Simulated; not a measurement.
# K2As2Al2O7, a composed functional: a self-consistent calculation at fixed positions

Program: an electronic-structure code (development build), plane waves with its own PAW datasets. The cell is a known structure type with other elements put in, at an estimated volume. It was generated, and needn't be a real material.

## Input

Lengths are in Å, energies in eV and positions fractional. Keys for the starting density, mixing and convergence are left out.

```yaml
crystal:
  lattice:
    - [5.449165, 0.0, 0.0]
    - [-2.724582, 4.719117, 0.0]
    - [0.0, 0.0, 7.783139]
  atoms:
    - { symbol: K, position: [0.33333, 0.66667, 0.58969] }
    - { symbol: K, position: [0.66667, 0.33333, 0.41031] }
    - { symbol: As, position: [0.33333, 0.66667, 0.15516] }
    - { symbol: As, position: [0.66667, 0.33333, 0.84484] }
    - { symbol: Al, position: [0.0, 0.0, 0.21158] }
    - { symbol: Al, position: [0.0, 0.0, 0.78842] }
    - { symbol: O, position: [0.16874, 0.83126, 0.2895] }
    - { symbol: O, position: [0.16874, 0.33748, 0.2895] }
    - { symbol: O, position: [0.66252, 0.83126, 0.2895] }
    - { symbol: O, position: [0.83126, 0.16874, 0.7105] }
    - { symbol: O, position: [0.33748, 0.16874, 0.7105] }
    - { symbol: O, position: [0.83126, 0.66252, 0.7105] }
    - { symbol: O, position: [0.0, 0.0, 0.0] }
kpoints:
  mp_grid: { grid: [4, 4, 3], shift: [0.0, 0.0, 0.5] }
magnetization:
  spin_polarized: false
scf:
  occupations: { method: cold, width: 0.0105 }
  lower_state_search: "off"
hamiltonian:
  pseudopotentials: { kind: paw }
  xc: { exchange: { rpw86: 0.36, pbe: 0.64 }, correlation: vwn5 }
basis:
  ecutwfc: 420
```

## Result

- Free energy: -18102.6216 eV per cell, -1392.5094 eV per atom (its zero depends on the PAW datasets)
- Energy extrapolated to zero smearing: -18102.6216 eV per cell
- Valence electrons: 96
- k-points at the start of the run: 9
- Spin: not polarised

Electrons near each atom are the smooth valence density's integral over a sphere (radii in Å: K 1.40, As 1.40, Al 1.40, O 0.95). The spheres may overlap, only waves up to 11 Å⁻¹ are summed, and the values aren't ionic charges.

| Atom | Electrons |
|---|---|
| K 1 | 7.88 |
| K 2 | 7.88 |
| As 3 | 14.56 |
| As 4 | 14.56 |
| Al 5 | 5.43 |
| Al 6 | 5.43 |
| O 7 | 5.83 |
| O 8 | 5.83 |
| O 9 | 5.83 |
| O 10 | 5.83 |
| O 11 | 5.83 |
| O 12 | 5.83 |
| O 13 | 5.96 |

Long-wave Fourier components of the smooth valence density, as its integral over the cell times exp(-iG·r), in electrons:

| h k l | d, Å | Re | Im |
|---|---|---|---|
| 0 0 1 | 7.783 | 0.24 | 0.00 |
| 1 0 0 | 4.719 | -5.68 | 0.00 |
| 1 -1 0 | 4.719 | -5.68 | 0.00 |
| 0 1 0 | 4.719 | -5.68 | 0.00 |
| 1 0 1 | 4.035 | -16.1 | 0.00 |
| 1 0 -1 | 4.035 | 23.3 | 0.00 |
| 1 -1 1 | 4.035 | 23.3 | 0.00 |
| 1 -1 -1 | 4.035 | -16.1 | 0.00 |
| 0 1 1 | 4.035 | 23.3 | 0.00 |
| 0 1 -1 | 4.035 | -16.1 | 0.00 |
| 0 0 2 | 3.892 | -26.6 | 0.00 |
| 1 0 2 | 3.002 | -18.6 | 0.00 |
| 1 0 -2 | 3.002 | 21.5 | 0.00 |
| 1 -1 2 | 3.002 | 21.5 | 0.00 |

This state isn't known to be the ground state.
